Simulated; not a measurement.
# Pt3S4Cs2, r2SCAN: a self-consistent calculation at fixed positions

Program: an electronic-structure code (development build), plane waves with its own PAW datasets. The cell is strained, with displaced atoms. It was generated, and needn't be a real material.

## Input

Lengths are in Å, energies in eV and positions fractional. Keys for the starting density, mixing and convergence are left out.

```yaml
crystal:
  lattice:
    - [-5.214779, 0.02028, 3.128071]
    - [5.179805, 0.000728, 3.068631]
    - [-0.029729, 6.625929, 3.120707]
  atoms:
    - { symbol: Pt, position: [0.983317, 0.993326, 0.986445] }
    - { symbol: S, position: [0.714221, 0.049792, 0.229524] }
    - { symbol: S, position: [0.270053, 0.92431, 0.77511] }
    - { symbol: S, position: [0.963355, 0.291233, 0.764956] }
    - { symbol: S, position: [0.040366, 0.712381, 0.225978] }
    - { symbol: Pt, position: [0.998162, 0.502099, 0.981323] }
    - { symbol: Pt, position: [0.489469, 0.985395, 0.991615] }
    - { symbol: Cs, position: [0.65458, 0.657828, 0.681614] }
    - { symbol: Cs, position: [0.338348, 0.34937, 0.305422] }
kpoints:
  mp_grid: { grid: [4, 4, 3], shift: [0.5, 0.0, 0.5] }
magnetization:
  spin_polarized: false
scf:
  occupations: { method: fermi_dirac }
  lower_state_search: "off"
hamiltonian:
  pseudopotentials: { kind: paw }
  xc: r2scan
basis:
  ecutwfc: 500
```

## Result

- Free energy: -52612.4990 eV per cell, -5845.8332 eV per atom (its zero depends on the PAW datasets)
- Energy extrapolated to zero smearing: -52612.4988 eV per cell
- Valence electrons: 96
- k-points at the start of the run: 24
- Spin: not polarised

Electrons near each atom are the smooth valence density's integral over a sphere (radii in Å: Pt 1.40, S 1.32, Cs 1.40). The spheres may overlap, only waves up to 11 Å⁻¹ are summed, and the values aren't ionic charges.

| Atom | Electrons |
|---|---|
| Pt 1 | 17.41 |
| S 2 | 5.54 |
| S 3 | 5.82 |
| S 4 | 5.75 |
| S 5 | 5.55 |
| Pt 6 | 17.48 |
| Pt 7 | 17.24 |
| Cs 8 | 6.71 |
| Cs 9 | 6.71 |

Long-wave Fourier components of the smooth valence density, as the integral over the cell of the density times exp(-iG·r), in electrons:

| h k l | d, Å | Re | Im |
|---|---|---|---|
| 0 0 1 | 6.615 | 45.5 | 3.85 |
| 1 -1 0 | 5.197 | -12.4 | 1.67 |
| 1 0 1 | 4.972 | 15.3 | 2.80 |
| 1 0 0 | 4.946 | 15.5 | 0.44 |
| 0 1 1 | 4.923 | 14.3 | 2.32 |
| 0 1 0 | 4.910 | 14.1 | 3.01 |
| 1 -1 1 | 4.094 | -18.2 | -1.04 |
| 1 -1 -1 | 4.079 | -17.8 | 1.90 |
| 1 0 2 | 3.416 | 15.1 | 4.69 |
| 0 1 2 | 3.396 | 15.7 | 2.49 |
| 1 0 -1 | 3.390 | 15.1 | -1.82 |
| 0 1 -1 | 3.382 | 16.2 | 1.65 |
| 0 0 2 | 3.308 | 18.1 | 5.51 |
| 1 1 1 | 3.098 | 5.94 | -0.18 |

This state isn't known to be the ground state.
